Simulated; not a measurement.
# Ag4In2Li2, a composed functional: a self-consistent calculation at fixed positions

Program: an electronic-structure code (development build), plane waves with its own PAW datasets. The cell is strained, with displaced atoms. It was generated, and needn't be a real material.

## Input

Lengths are in Å, energies in eV and positions fractional. Keys for the starting density, mixing and convergence are left out.

```yaml
crystal:
  lattice:
    - [-3.264022, 6.489146, 3.269367]
    - [3.258694, 0.008316, 3.247407]
    - [3.264614, 3.243671, 0.002396]
  atoms:
    - { symbol: Ag, position: [0.121182, 0.353866, 0.256454] }
    - { symbol: Ag, position: [0.609942, 0.856281, 0.275894] }
    - { symbol: Ag, position: [0.374303, 0.183926, 0.714113] }
    - { symbol: Ag, position: [0.86133, 0.61573, 0.757532] }
    - { symbol: In, position: [0.005008, 0.984432, 0.023157] }
    - { symbol: In, position: [0.513398, 0.52325, 0.975939] }
    - { symbol: Li, position: [0.242049, 0.749609, 0.498345] }
    - { symbol: Li, position: [0.754617, 0.241076, 0.519197] }
kpoints:
  mp_grid: { grid: [1, 3, 3], shift: [0, 0, 0] }
magnetization:
  spin_polarized: false
scf:
  occupations: { method: fermi_dirac, width: 0.1121 }
hamiltonian:
  pseudopotentials: { kind: paw }
  xc:
    exchange: pbe
    correlation: pbe
    exx: { coeff: 0.155, omega: 0.287 }
basis:
  ecutwfc: 420
```

## Result

The hybrid ran on the mesh above. Its free energy and density were then corrected to a 3×5×5 mesh, by adding the change that a PBE run showed between the two meshes.

- Free energy: -41981.7044 eV per cell, -5247.7131 eV per atom (its zero depends on the PAW datasets)
- Valence electrons: 108
- k-points at the start of the run: 5
- Spin: not polarised

Electrons near each atom are the smooth valence density's integral over a sphere (radii in Å: Ag 1.40, In 1.40, Li 1.40). The spheres may overlap, only waves up to 11 Å⁻¹ are summed, and the values aren't ionic charges.

| Atom | Electrons |
|---|---|
| Ag 1 | 18.14 |
| Ag 2 | 18.17 |
| Ag 3 | 18.14 |
| Ag 4 | 18.16 |
| In 5 | 11.57 |
| In 6 | 11.63 |
| Li 7 | 2.80 |
| Li 8 | 2.80 |

Long-wave Fourier components of the smooth valence density, as the integral over the cell of the density times exp(-iG·r), in electrons:

| h k l | d, Å | Re | Im |
|---|---|---|---|
| 1 0 0 | 7.525 | -1.64 | 0.66 |
| 0 1 1 | 3.932 | 0.27 | -3.70 |
| 0 1 0 | 3.914 | -4.75 | -1.60 |
| 1 0 1 | 3.911 | 1.65 | -0.54 |
| 2 0 0 | 3.763 | 14.4 | -2.09 |
| 1 1 1 | 3.759 | 10.6 | -1.25 |
| 0 0 1 | 3.755 | 8.01 | 0.10 |
| 1 -1 0 | 3.746 | 21.2 | 0.41 |
| 1 -1 -1 | 3.263 | -33.1 | -4.41 |
| 1 1 0 | 3.252 | -32.1 | -3.21 |
| 2 0 1 | 3.242 | -33.0 | -7.18 |
| 1 0 -1 | 2.991 | 5.52 | 4.21 |
| 2 1 1 | 2.985 | 2.42 | 3.27 |
| 2 -1 0 | 2.980 | -0.82 | -5.29 |

This state isn't known to be the ground state.
